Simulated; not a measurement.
# O8Er2Ta2, BLYP: a self-consistent calculation at fixed positions

Program: an electronic-structure code (development build), plane waves with its own PAW datasets. The cell is a known structure type with other elements put in, at an estimated volume. It was generated, and needn't be a real material.

## Input

Lengths are in Å, energies in eV and positions fractional. Keys for the starting density, mixing and convergence are left out.

```yaml
crystal:
  lattice:
    - [-3.446325, 0.0, 5.382514]
    - [3.62147, -3.781718, 0.0]
    - [3.446325, 0.0, 5.382514]
  atoms:
    - { symbol: O, position: [0.797, 0.665, 0.291] }
    - { symbol: O, position: [0.291, 0.835, 0.797] }
    - { symbol: O, position: [0.203, 0.335, 0.709] }
    - { symbol: O, position: [0.709, 0.165, 0.203] }
    - { symbol: Er, position: [0.6198, 0.75, 0.6198] }
    - { symbol: Er, position: [0.3802, 0.25, 0.3802] }
    - { symbol: Ta, position: [0.1451, 0.75, 0.1451] }
    - { symbol: Ta, position: [0.8549, 0.25, 0.8549] }
    - { symbol: O, position: [0.998, 0.714, 0.566] }
    - { symbol: O, position: [0.566, 0.786, 0.998] }
    - { symbol: O, position: [0.002, 0.286, 0.434] }
    - { symbol: O, position: [0.434, 0.214, 0.002] }
kpoints:
  mp_grid: { grid: [4, 5, 4], shift: [0.0, 0.5, 0.0] }
magnetization:
  spin_polarized: false
scf:
  occupations: { method: fermi_dirac }
  lower_state_search: "off"
hamiltonian:
  pseudopotentials: { kind: paw }
  xc: blyp
basis:
  ecutwfc: 420
```

## Result

- Free energy: -48701.2935 eV per cell, -4058.4411 eV per atom (its zero depends on the PAW datasets)
- Energy extrapolated to zero smearing: -48700.7142 eV per cell
- Valence electrons: 118
- k-points at the start of the run: 27
- Spin: not polarised

Electrons near each atom are the smooth valence density's integral over a sphere (radii in Å: O 0.95, Er 1.40, Ta 1.40). The spheres may overlap, only waves up to 11 Å⁻¹ are summed, and the values aren't ionic charges.

| Atom | Electrons |
|---|---|
| O 1 | 5.87 |
| O 2 | 5.87 |
| O 3 | 5.87 |
| O 4 | 5.87 |
| Er 5 | 20.09 |
| Er 6 | 20.09 |
| Ta 7 | 12.41 |
| Ta 8 | 12.41 |
| O 9 | 5.82 |
| O 10 | 5.82 |
| O 11 | 5.82 |
| O 12 | 5.82 |

Long-wave Fourier components of the smooth valence density, as its integral over the cell times exp(-iG·r), in electrons:

| h k l | d, Å | Re | Im |
|---|---|---|---|
| 1 0 1 | 5.383 | -4.09 | 0.00 |
| 1 -1 0 | 4.692 | 6.45 | 0.00 |
| 0 1 1 | 4.692 | -6.45 | 0.00 |
| 1 0 0 | 4.518 | -13.4 | 0.00 |
| 0 0 1 | 4.518 | -13.4 | 0.00 |
| 1 1 1 | 3.094 | 43.7 | 0.00 |
| 1 -1 1 | 3.094 | -43.7 | 0.00 |
| 1 1 2 | 2.956 | -10.3 | 0.00 |
| 2 -1 1 | 2.956 | 10.3 | 0.00 |
| 1 0 2 | 2.911 | 4.66 | 0.00 |
| 2 0 1 | 2.911 | 4.66 | 0.00 |
| 2 -1 0 | 2.900 | -39.3 | 0.00 |
| 0 1 2 | 2.900 | 39.3 | 0.00 |
| 2 0 2 | 2.691 | -17.4 | 0.00 |

This state isn't known to be the ground state.
